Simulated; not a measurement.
# I6B2, PBEsol: a self-consistent calculation at fixed positions

Program: an electronic-structure code (development build), plane waves with its own PAW datasets. The cell is a known structure type with other elements put in, at an estimated volume. It was generated, and needn't be a real material.

## Input

Lengths are in Å, energies in eV and positions fractional. Keys for the starting density, mixing and convergence are left out.

```yaml
crystal:
  lattice:
    - [7.178183, 0.0, 0.0]
    - [-3.589092, 6.216491, 0.0]
    - [0.0, 0.0, 7.691391]
  atoms:
    - { symbol: I, position: [0.3333, 0.0, 0.25] }
    - { symbol: I, position: [0.3333, 0.3333, 0.75] }
    - { symbol: I, position: [0.0, 0.3333, 0.25] }
    - { symbol: I, position: [0.6667, 0.0, 0.75] }
    - { symbol: I, position: [0.6667, 0.6667, 0.25] }
    - { symbol: I, position: [0.0, 0.6667, 0.75] }
    - { symbol: B, position: [0.3333, 0.6667, 0.25] }
    - { symbol: B, position: [0.6666, 0.3333, 0.75] }
kpoints:
  mp_grid: { grid: [3, 3, 3], shift: [0.0, 0.0, 0.5] }
magnetization:
  spin_polarized: false
scf:
  occupations: { method: fermi_dirac, width: 0.0425 }
  lower_state_search: "off"
hamiltonian:
  pseudopotentials: { kind: paw }
  xc: pbesol
basis:
  ecutwfc: 420
```

## Result

- Free energy: -44896.3971 eV per cell, -5612.0496 eV per atom (its zero depends on the PAW datasets)
- Energy extrapolated to zero smearing: -44896.3971 eV per cell
- Valence electrons: 108
- k-points at the start of the run: 10
- Spin: not polarised

Electrons near each atom are the smooth valence density's integral over a sphere (radii in Å: I 1.40, B 1.15). The spheres may overlap, only waves up to 11 Å⁻¹ are summed, and the values aren't ionic charges.

| Atom | Electrons |
|---|---|
| I 1 | 14.99 |
| I 2 | 14.99 |
| I 3 | 14.99 |
| I 4 | 14.99 |
| I 5 | 14.99 |
| I 6 | 14.99 |
| B 7 | 2.17 |
| B 8 | 2.17 |

Long-wave Fourier components of the smooth valence density, as its integral over the cell times exp(-iG·r), in electrons:

| h k l | d, Å | Re | Im |
|---|---|---|---|
| 0 1 0 | 6.216 | -2.31 | 0.00 |
| 1 -1 0 | 6.216 | -2.32 | 0.00 |
| 1 0 0 | 6.216 | -2.32 | 0.00 |
| 0 1 1 | 4.835 | 3.51 | 0.00 |
| 0 1 -1 | 4.835 | -3.51 | 0.00 |
| 1 -1 1 | 4.835 | 3.51 | 0.00 |
| 1 -1 -1 | 4.835 | -3.51 | 0.00 |
| 1 0 1 | 4.835 | -3.51 | 0.00 |
| 1 0 -1 | 4.835 | 3.51 | 0.00 |
| 0 0 2 | 3.846 | -75.5 | 0.00 |
| 1 -2 0 | 3.589 | -31.7 | 0.00 |
| 1 1 0 | 3.589 | -31.7 | 0.00 |
| 2 -1 0 | 3.589 | -31.7 | 0.00 |
| 0 1 2 | 3.271 | 1.40 | 0.00 |

This state isn't known to be the ground state.
